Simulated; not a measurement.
# Rh4Sb4Se4, PBE with spin-orbit coupling: a self-consistent calculation at fixed positions

Program: an electronic-structure code (development build), plane waves with its own PAW datasets. The cell is a known structure type with other elements put in, then strained and with its atoms displaced. It was generated, and needn't be a real material.

## Input

Lengths are in Å, energies in eV and positions fractional. Keys for the starting density, mixing and convergence are left out.

```yaml
crystal:
  lattice:
    - [6.398447, -0.004232, -0.001344]
    - [-0.004232, 6.382297, 0.00142]
    - [-0.001344, 0.00142, 6.391396]
  atoms:
    - { symbol: Rh, position: [0.988846, 0.012789, 0.983101] }
    - { symbol: Rh, position: [0.50528, 0.004862, 0.500793] }
    - { symbol: Rh, position: [0.493868, 0.494308, 0.997876] }
    - { symbol: Rh, position: [0.004314, 0.486291, 0.507823] }
    - { symbol: Sb, position: [0.629315, 0.619264, 0.620693] }
    - { symbol: Sb, position: [0.884646, 0.374054, 0.116048] }
    - { symbol: Sb, position: [0.119206, 0.880476, 0.382071] }
    - { symbol: Sb, position: [0.384079, 0.131971, 0.87007] }
    - { symbol: Se, position: [0.381721, 0.38566, 0.378995] }
    - { symbol: Se, position: [0.123652, 0.610074, 0.88381] }
    - { symbol: Se, position: [0.887278, 0.112055, 0.632221] }
    - { symbol: Se, position: [0.613335, 0.891201, 0.105293] }
kpoints:
  mp_grid: { grid: [3, 3, 3], shift: [0.5, 0.0, 0.5] }
magnetization:
  noncollinear: true
  spin_orbit: true
scf:
  occupations: { method: methfessel_paxton, width: 0.279 }
hamiltonian:
  pseudopotentials: { kind: paw_fr }
  xc: pbe
basis:
  ecutwfc: 420
```

## Result

- Free energy: -73449.1485 eV per cell, -6120.7624 eV per atom (its zero depends on the PAW datasets)
- Energy extrapolated to zero smearing: -73449.1570 eV per cell
- Valence electrons: 192
- k-points at the start of the run: 14
- Spin: spinor wavefunctions, with every site's spin moment under 0.01 μB

Electrons near each atom are the smooth valence density's integral over a sphere (radii in Å: Rh 1.40, Sb 1.40, Se 1.40). The spheres may overlap, only waves up to 11 Å⁻¹ are summed, and the values aren't ionic charges.

| Atom | Electrons |
|---|---|
| Rh 1 | 16.30 |
| Rh 2 | 16.21 |
| Rh 3 | 16.28 |
| Rh 4 | 16.23 |
| Sb 5 | 13.08 |
| Sb 6 | 13.12 |
| Sb 7 | 13.05 |
| Sb 8 | 13.15 |
| Se 9 | 14.99 |
| Se 10 | 15.01 |
| Se 11 | 15.10 |
| Se 12 | 14.98 |

Long-wave Fourier components of the smooth valence density, as its integral over the cell times exp(-iG·r), in electrons:

| h k l | d, Å | Re | Im |
|---|---|---|---|
| 1 0 0 | 6.398 | 0.27 | 0.05 |
| 0 0 1 | 6.391 | 1.45 | 5.09 |
| 0 1 0 | 6.382 | -0.15 | -5.17 |
| 1 0 -1 | 4.523 | 0.86 | -4.18 |
| 1 -1 0 | 4.522 | 0.40 | 8.24 |
| 1 0 1 | 4.521 | -2.06 | 6.39 |
| 0 1 1 | 4.517 | 0.60 | 2.98 |
| 1 1 0 | 4.516 | -0.37 | 5.82 |
| 0 1 -1 | 4.515 | -0.69 | 0.09 |
| 1 -1 -1 | 3.692 | 13.6 | 3.61 |
| 1 -1 1 | 3.690 | 12.0 | 4.16 |
| 1 1 1 | 3.688 | 14.7 | 3.38 |
| 1 1 -1 | 3.688 | 14.8 | 0.10 |
| 2 0 0 | 3.199 | 51.8 | 0.96 |

This state isn't known to be the ground state.
